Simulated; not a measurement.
# Bi4Ce2Au2, LDA: a self-consistent calculation at fixed positions

Program: an electronic-structure code (development build), plane waves with its own PAW datasets. The cell is strained, with displaced atoms. It was generated, and needn't be a real material.

## Input

Lengths are in Å, energies in eV and positions fractional. Keys for the starting density, mixing and convergence are left out.

```yaml
crystal:
  lattice:
    - [4.44286, 0.126807, -0.043058]
    - [0.126807, 4.607742, -0.118811]
    - [-0.092456, -0.255113, 9.65035]
  atoms:
    - { symbol: Bi, position: [0.334125, 0.234272, 0.826991] }
    - { symbol: Bi, position: [0.721769, 0.809562, 0.174189] }
    - { symbol: Ce, position: [0.703393, 0.719349, 0.758557] }
    - { symbol: Ce, position: [0.228903, 0.305512, 0.254942] }
    - { symbol: Bi, position: [0.760489, 0.287292, 0.490907] }
    - { symbol: Bi, position: [0.250344, 0.750647, 0.494371] }
    - { symbol: Au, position: [0.836974, 0.239197, 0.0069] }
    - { symbol: Au, position: [0.320601, 0.835043, 0.009502] }
kpoints:
  mp_grid: { grid: [4, 4, 2], shift: [0.0, 0.5, 0.0] }
magnetization:
  spin_polarized: false
scf:
  occupations: { method: fermi_dirac, width: 0.0139 }
  lower_state_search: "off"
hamiltonian:
  pseudopotentials: { kind: paw }
  xc: lda
basis:
  ecutwfc: 420
```

## Result

- Free energy: -86870.2068 eV per cell, -10858.7758 eV per atom (its zero depends on the PAW datasets)
- Energy extrapolated to zero smearing: -86870.2017 eV per cell
- Valence electrons: 122
- k-points at the start of the run: 16
- Spin: not polarised

Electrons near each atom are the smooth valence density's integral over a sphere (radii in Å: Bi 1.40, Ce 1.40, Au 1.40). The spheres may overlap, only waves up to 11 Å⁻¹ are summed, and the values aren't ionic charges.

| Atom | Electrons |
|---|---|
| Bi 1 | 13.14 |
| Bi 2 | 13.22 |
| Ce 3 | 9.45 |
| Ce 4 | 9.45 |
| Bi 5 | 13.00 |
| Bi 6 | 13.00 |
| Au 7 | 18.05 |
| Au 8 | 18.23 |

Long-wave Fourier components of the smooth valence density, as its integral over the cell times exp(-iG·r), in electrons:

| h k l | d, Å | Re | Im |
|---|---|---|---|
| 0 0 1 | 9.639 | 21.3 | -3.21 |
| 0 0 2 | 4.820 | 24.7 | 0.36 |
| 0 1 0 | 4.598 | 7.29 | -2.22 |
| 1 0 0 | 4.437 | -6.56 | 0.28 |
| 0 1 -1 | 4.235 | 8.88 | -0.32 |
| 0 1 1 | 4.069 | 17.2 | -3.85 |
| 1 0 -1 | 4.057 | -6.27 | 6.40 |
| 1 0 1 | 4.005 | 0.88 | -5.46 |
| 0 1 -2 | 3.416 | -8.55 | 1.80 |
| 1 0 -2 | 3.293 | -6.18 | 1.28 |
| 1 1 0 | 3.285 | 9.02 | -15.0 |
| 0 1 2 | 3.244 | 19.5 | -4.62 |
| 1 0 2 | 3.237 | 17.8 | -3.46 |
| 0 0 3 | 3.213 | -9.42 | -5.95 |

This state isn't known to be the ground state.
